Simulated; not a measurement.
# PVSe, PBE: a self-consistent calculation at fixed positions

Program: an electronic-structure code (development build), plane waves with its own PAW datasets. The system is an isolated atom, molecule or cluster in a periodic box.

## Input

Lengths are in Å, energies in eV and positions fractional. Keys for the starting density, mixing and convergence are left out.

```yaml
crystal:
  lattice:
    - [14.653298, 0.0, 0.0]
    - [0.0, 13.740289, 0.0]
    - [0.0, 0.0, 12.624091]
  atoms:
    - { symbol: P, position: [0.391890677, 0.431125976, 0.454883497] }
    - { symbol: V, position: [0.608109323, 0.582069138, 0.521005141], spin: 2 }
    - { symbol: Se, position: [0.525305573, 0.417930862, 0.545116503] }
kpoints:
  mp_grid: { grid: [1, 1, 1], shift: [0.0, 0.0, 0.0] }
magnetization:
  spin_polarized: true
scf:
  occupations: { method: fermi_dirac, width: 0.0448 }
hamiltonian:
  pseudopotentials: { kind: paw }
  xc: pbe
basis:
  ecutwfc: 420
```

## Result

- Free energy: -9131.6106 eV per cell, -3043.8702 eV per atom (its zero depends on the PAW datasets)
- Energy extrapolated to zero smearing: -9131.6034 eV per cell
- Valence electrons: 34
- k-points at the start of the run: 1
- Spin: collinear
- Total spin moment of the cell: about 6.0 μB

Electrons near each atom are the smooth valence density's integral over a sphere (radii in Å: P 1.39, V 1.40, Se 1.40). The spheres may overlap, only waves up to 11 Å⁻¹ are summed, and the values aren't ionic charges. The spin moments are the program's own, from other spheres that don't overlap.

| Atom | Electrons | Spin moment, μB |
|---|---|---|
| P 1 | 4.05 | 0.68 |
| V 2 | 11.68 | 3.04 |
| Se 3 | 14.96 | 0.01 |

Long-wave Fourier components of the smooth valence density, as its integral over the cell times exp(-iG·r), in electrons:

| h k l | d, Å | Re | Im |
|---|---|---|---|
| 1 0 0 | 14.653 | -29.1 | 7.30 |
| 0 1 0 | 13.740 | -29.0 | -3.69 |
| 0 0 1 | 12.624 | -31.9 | 4.71 |
| 1 1 0 | 10.023 | 21.1 | -1.84 |
| 1 -1 0 | 10.023 | 28.5 | -10.6 |
| 1 0 1 | 9.564 | 24.8 | -11.6 |
| 1 0 -1 | 9.564 | 29.8 | -2.64 |
| 0 1 1 | 9.296 | 28.0 | -0.79 |
| 0 1 -1 | 9.296 | 26.4 | 7.22 |
| 1 1 1 | 7.850 | -18.7 | 6.15 |
| 1 1 -1 | 7.850 | -20.8 | -1.80 |
| 1 -1 1 | 7.850 | -23.6 | 13.7 |
| 1 -1 -1 | 7.850 | -30.0 | 6.28 |
| 2 0 0 | 7.327 | 17.6 | -12.0 |

This state isn't known to be the ground state.
